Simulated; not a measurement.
# Sb4O8, a composed functional: a self-consistent calculation at fixed positions

Program: an electronic-structure code (development build), plane waves with its own PAW datasets. The cell is strained, with displaced atoms. It was generated, and needn't be a real material.

## Input

Lengths are in Å, energies in eV and positions fractional. Keys for the starting density, mixing and convergence are left out.

```yaml
crystal:
  lattice:
    - [-0.016912, 5.038205, -0.081334]
    - [6.142506, -2.540192, 0.261371]
    - [1.189544, 0.082866, -5.116105]
  atoms:
    - { symbol: Sb, position: [0.507364, 0.521943, 0.994255] }
    - { symbol: Sb, position: [0.980585, 0.469754, 0.492379] }
    - { symbol: Sb, position: [0.257406, 0.015825, 0.78162] }
    - { symbol: Sb, position: [0.707763, 0.015499, 0.200246] }
    - { symbol: O, position: [0.23257, 0.379367, 0.333674] }
    - { symbol: O, position: [0.893464, 0.610356, 0.192359] }
    - { symbol: O, position: [0.72868, 0.548464, 0.680544] }
    - { symbol: O, position: [0.110983, 0.38281, 0.810933] }
    - { symbol: O, position: [0.499666, 0.199397, 0.026805] }
    - { symbol: O, position: [0.303961, 0.839875, 0.475601] }
    - { symbol: O, position: [0.474864, 0.807706, 0.969535] }
    - { symbol: O, position: [0.654487, 0.199792, 0.522793] }
kpoints:
  mp_grid: { grid: [4, 3, 4], shift: [0.0, 0.0, 0.0] }
magnetization:
  spin_polarized: false
scf:
  occupations: { method: gaussian, width: 0.0257 }
  lower_state_search: "off"
hamiltonian:
  pseudopotentials: { kind: paw }
  xc: { exchange: { pbe: 0.56, slater: 0.44 }, correlation: pbesol }
basis:
  ecutwfc: 420
```

## Result

- Free energy: -30085.5370 eV per cell, -2507.1281 eV per atom (its zero depends on the PAW datasets)
- Energy extrapolated to zero smearing: -30085.5370 eV per cell
- Valence electrons: 108
- k-points at the start of the run: 26
- Spin: not polarised

Electrons near each atom are the smooth valence density's integral over a sphere (radii in Å: Sb 1.40, O 0.95). The spheres may overlap, only waves up to 11 Å⁻¹ are summed, and the values aren't ionic charges.

| Atom | Electrons |
|---|---|
| Sb 1 | 13.55 |
| Sb 2 | 14.66 |
| Sb 3 | 13.04 |
| Sb 4 | 13.13 |
| O 5 | 5.76 |
| O 6 | 5.72 |
| O 7 | 5.83 |
| O 8 | 5.69 |
| O 9 | 5.77 |
| O 10 | 5.57 |
| O 11 | 5.76 |
| O 12 | 5.75 |

Long-wave Fourier components of the smooth valence density, as its integral over the cell times exp(-iG·r), in electrons:

| h k l | d, Å | Re | Im |
|---|---|---|---|
| 0 1 0 | 6.024 | -9.16 | -6.15 |
| 0 0 1 | 5.154 | 4.72 | 0.45 |
| 1 -1 0 | 4.669 | -14.4 | -2.64 |
| 1 0 0 | 4.624 | -10.6 | -0.07 |
| 0 1 1 | 4.349 | 7.06 | 3.61 |
| 1 0 1 | 3.634 | -7.97 | 0.09 |
| 0 1 -1 | 3.591 | 3.81 | 4.87 |
| 1 -1 -1 | 3.538 | 5.76 | -0.95 |
| 1 -1 1 | 3.387 | 35.1 | 7.12 |
| 1 0 -1 | 3.277 | -35.2 | 0.55 |
| 1 -2 0 | 3.161 | -11.8 | -2.75 |
| 1 1 0 | 3.119 | -12.6 | -6.13 |
| 0 2 0 | 3.012 | 26.5 | 1.14 |
| 1 1 1 | 2.894 | 30.2 | 5.31 |

This state isn't known to be the ground state.
